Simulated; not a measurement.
# NaScB2, r2SCAN: a self-consistent calculation at fixed positions

Program: an electronic-structure code (development build), plane waves with its own PAW datasets. The cell is a known structure type with other elements put in, at an estimated volume. It was generated, and needn't be a real material.

## Input

Lengths are in Å, energies in eV and positions fractional. Keys for the starting density, mixing and convergence are left out.

```yaml
crystal:
  lattice:
    - [3.334157, 0.0, 0.0]
    - [-1.667078, 2.887465, 0.0]
    - [-1.667078, 0.962488, 5.932307]
  atoms:
    - { symbol: Na, position: [0.0, 0.0, 0.0] }
    - { symbol: Sc, position: [0.5, 0.5, 0.5] }
    - { symbol: B, position: [0.2401, 0.7599, 0.7203] }
    - { symbol: B, position: [0.7599, 0.2401, 0.2797] }
kpoints:
  mp_grid: { grid: [6, 6, 3], shift: [0.5, 0.5, 0.5] }
magnetization:
  spin_polarized: false
scf:
  occupations: { method: fermi_dirac }
  lower_state_search: "off"
hamiltonian:
  pseudopotentials: { kind: paw }
  xc: r2scan
basis:
  ecutwfc: 500
```

## Result

- Free energy: -3937.8246 eV per cell, -984.4561 eV per atom (its zero depends on the PAW datasets)
- Energy extrapolated to zero smearing: -3937.7719 eV per cell
- Valence electrons: 26
- k-points at the start of the run: 33
- Spin: not polarised

Electrons near each atom are the smooth valence density's integral over a sphere (radii in Å: Na 1.40, Sc 1.40, B 1.15). The spheres may overlap, only waves up to 11 Å⁻¹ are summed, and the values aren't ionic charges.

| Atom | Electrons |
|---|---|
| Na 1 | 8.57 |
| Sc 2 | 9.96 |
| B 3 | 2.47 |
| B 4 | 2.47 |

Long-wave Fourier components of the smooth valence density, as its integral over the cell times exp(-iG·r), in electrons:

| h k l | d, Å | Re | Im |
|---|---|---|---|
| 0 0 1 | 5.932 | -2.10 | 0.00 |
| 0 0 2 | 2.966 | 10.5 | 0.00 |
| 0 1 0 | 2.850 | 0.68 | 0.00 |
| 1 0 0 | 2.850 | 0.68 | 0.00 |
| 1 -1 -1 | 2.850 | 0.68 | 0.00 |
| 1 0 -1 | 2.747 | 10.1 | 0.00 |
| 1 -1 0 | 2.747 | 10.1 | 0.00 |
| 0 1 1 | 2.747 | 10.1 | 0.00 |
| 1 0 1 | 2.422 | 12.7 | 0.00 |
| 1 -1 -2 | 2.422 | 12.7 | 0.00 |
| 0 1 -1 | 2.422 | 12.7 | 0.00 |
| 0 1 2 | 2.242 | 1.53 | 0.00 |
| 1 0 -2 | 2.242 | 1.53 | 0.00 |
| 1 -1 1 | 2.242 | 1.52 | 0.00 |

This state isn't known to be the ground state.
